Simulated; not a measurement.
# Rb2Br6W, PBE: a self-consistent calculation at fixed positions

Program: an electronic-structure code (development build), plane waves with its own PAW datasets. The cell is strained, with displaced atoms. It was generated, and needn't be a real material.

## Input

Lengths are in Å, energies in eV and positions fractional. Keys for the starting density, mixing and convergence are left out.

```yaml
crystal:
  lattice:
    - [0.060612, 5.562819, 5.225964]
    - [5.229365, 0.214902, 5.071674]
    - [5.287657, 5.46682, 0.156611]
  atoms:
    - { symbol: Rb, position: [0.236486, 0.277486, 0.242988] }
    - { symbol: Rb, position: [0.775784, 0.717885, 0.733708] }
    - { symbol: Br, position: [0.732096, 0.237338, 0.276145] }
    - { symbol: Br, position: [0.256156, 0.744048, 0.231605] }
    - { symbol: Br, position: [0.272335, 0.750756, 0.735757] }
    - { symbol: Br, position: [0.74055, 0.222804, 0.784183] }
    - { symbol: Br, position: [0.254532, 0.219692, 0.784548] }
    - { symbol: Br, position: [0.758475, 0.748019, 0.241894] }
    - { symbol: W, position: [0.007237, 0.946305, 0.984851] }
kpoints:
  mp_grid: { grid: [3, 3, 3], shift: [0.5, 0.5, 0.0] }
magnetization:
  spin_polarized: false
scf:
  occupations: { method: fermi_dirac }
  lower_state_search: "off"
hamiltonian:
  pseudopotentials: { kind: paw }
  xc: pbe
basis:
  ecutwfc: 420
```

## Result

- Free energy: -33626.5959 eV per cell, -3736.2884 eV per atom (its zero depends on the PAW datasets)
- Energy extrapolated to zero smearing: -33626.4446 eV per cell
- Valence electrons: 74
- k-points at the start of the run: 14
- Spin: not polarised

Electrons near each atom are the smooth valence density's integral over a sphere (radii in Å: Rb 1.40, Br 1.40, W 1.40). The spheres may overlap, only waves up to 11 Å⁻¹ are summed, and the values aren't ionic charges.

| Atom | Electrons |
|---|---|
| Rb 1 | 7.45 |
| Rb 2 | 7.44 |
| Br 3 | 6.03 |
| Br 4 | 6.07 |
| Br 5 | 6.20 |
| Br 6 | 6.11 |
| Br 7 | 6.07 |
| Br 8 | 6.26 |
| W 9 | 12.37 |

Long-wave Fourier components of the smooth valence density, as its integral over the cell times exp(-iG·r), in electrons:

| h k l | d, Å | Re | Im |
|---|---|---|---|
| 1 1 1 | 6.201 | 12.8 | 4.15 |
| 1 0 0 | 6.111 | 11.5 | -0.59 |
| 0 0 1 | 5.960 | 13.0 | 0.79 |
| 0 1 0 | 5.876 | 10.4 | 3.70 |
| 1 0 1 | 5.399 | 8.21 | -1.37 |
| 0 1 1 | 5.227 | 7.47 | 4.28 |
| 1 1 0 | 5.064 | 7.48 | 4.27 |
| 2 1 1 | 3.808 | 10.9 | 2.89 |
| 1 1 2 | 3.798 | 10.3 | 5.01 |
| 1 -1 0 | 3.714 | 10.1 | -3.83 |
| 1 0 -1 | 3.638 | 11.1 | -2.44 |
| 1 2 1 | 3.636 | 8.51 | 6.99 |
| 0 1 -1 | 3.589 | 11.2 | -0.43 |
| 2 1 2 | 3.303 | 5.39 | 3.48 |

This state isn't known to be the ground state.
